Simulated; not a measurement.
# Tl2Se4Al2, r2SCAN: a self-consistent calculation at fixed positions

Program: an electronic-structure code (development build), plane waves with its own PAW datasets. The cell is strained, with displaced atoms. It was generated, and needn't be a real material.

## Input

Lengths are in Å, energies in eV and positions fractional. Keys for the starting density, mixing and convergence are left out.

```yaml
crystal:
  lattice:
    - [-0.004397, 0.123763, 6.227695]
    - [4.069216, -4.017784, 3.03147]
    - [4.072184, 4.016355, -3.037122]
  atoms:
    - { symbol: Tl, position: [0.23932, 0.006139, 0.994986] }
    - { symbol: Tl, position: [0.74484, 0.004578, 0.001538] }
    - { symbol: Se, position: [0.659228, 0.507197, 0.834422] }
    - { symbol: Se, position: [0.169156, 0.147621, 0.482724] }
    - { symbol: Se, position: [0.390733, 0.478786, 0.210236] }
    - { symbol: Se, position: [0.831986, 0.832802, 0.506513] }
    - { symbol: Al, position: [0.735886, 0.494679, 0.487681] }
    - { symbol: Al, position: [0.259252, 0.497745, 0.498029] }
kpoints:
  mp_grid: { grid: [4, 3, 3], shift: [0.5, 0.0, 0.0] }
magnetization:
  spin_polarized: false
scf:
  occupations: { method: gaussian, width: 0.018 }
  lower_state_search: "off"
hamiltonian:
  pseudopotentials: { kind: paw }
  xc: r2scan
basis:
  ecutwfc: 500
```

## Result

- Free energy: -45916.6131 eV per cell, -5739.5766 eV per atom (its zero depends on the PAW datasets)
- Energy extrapolated to zero smearing: -45916.6131 eV per cell
- Valence electrons: 96
- k-points at the start of the run: 18
- Spin: not polarised

Electrons near each atom are the smooth valence density's integral over a sphere (radii in Å: Tl 1.40, Se 1.40, Al 1.40). The spheres may overlap, only waves up to 11 Å⁻¹ are summed, and the values aren't ionic charges.

| Atom | Electrons |
|---|---|
| Tl 1 | 11.18 |
| Tl 2 | 11.18 |
| Se 3 | 15.09 |
| Se 4 | 15.03 |
| Se 5 | 15.33 |
| Se 6 | 15.04 |
| Al 7 | 2.39 |
| Al 8 | 2.12 |

Long-wave Fourier components of the smooth valence density, as the integral over the cell of the density times exp(-iG·r), in electrons:

| h k l | d, Å | Re | Im |
|---|---|---|---|
| 0 1 0 | 5.762 | 4.86 | -1.08 |
| 0 0 1 | 5.760 | -0.13 | -2.38 |
| 1 0 0 | 5.044 | -4.52 | 2.88 |
| 1 0 -1 | 4.948 | 0.49 | 0.23 |
| 1 1 0 | 4.941 | 4.15 | -2.59 |
| 1 1 -1 | 4.856 | -0.08 | -0.04 |
| 0 1 -1 | 4.077 | 0.20 | -2.55 |
| 0 1 1 | 4.071 | -7.28 | -0.60 |
| 1 -1 0 | 3.196 | 39.4 | -4.76 |
| 1 0 1 | 3.194 | -32.4 | 5.97 |
| 1 -1 -1 | 3.170 | -30.5 | 2.80 |
| 1 1 1 | 3.166 | 30.4 | -4.70 |
| 1 0 -2 | 3.121 | 29.8 | 2.23 |
| 1 2 0 | 3.118 | -33.9 | -1.90 |

This state isn't known to be the ground state.
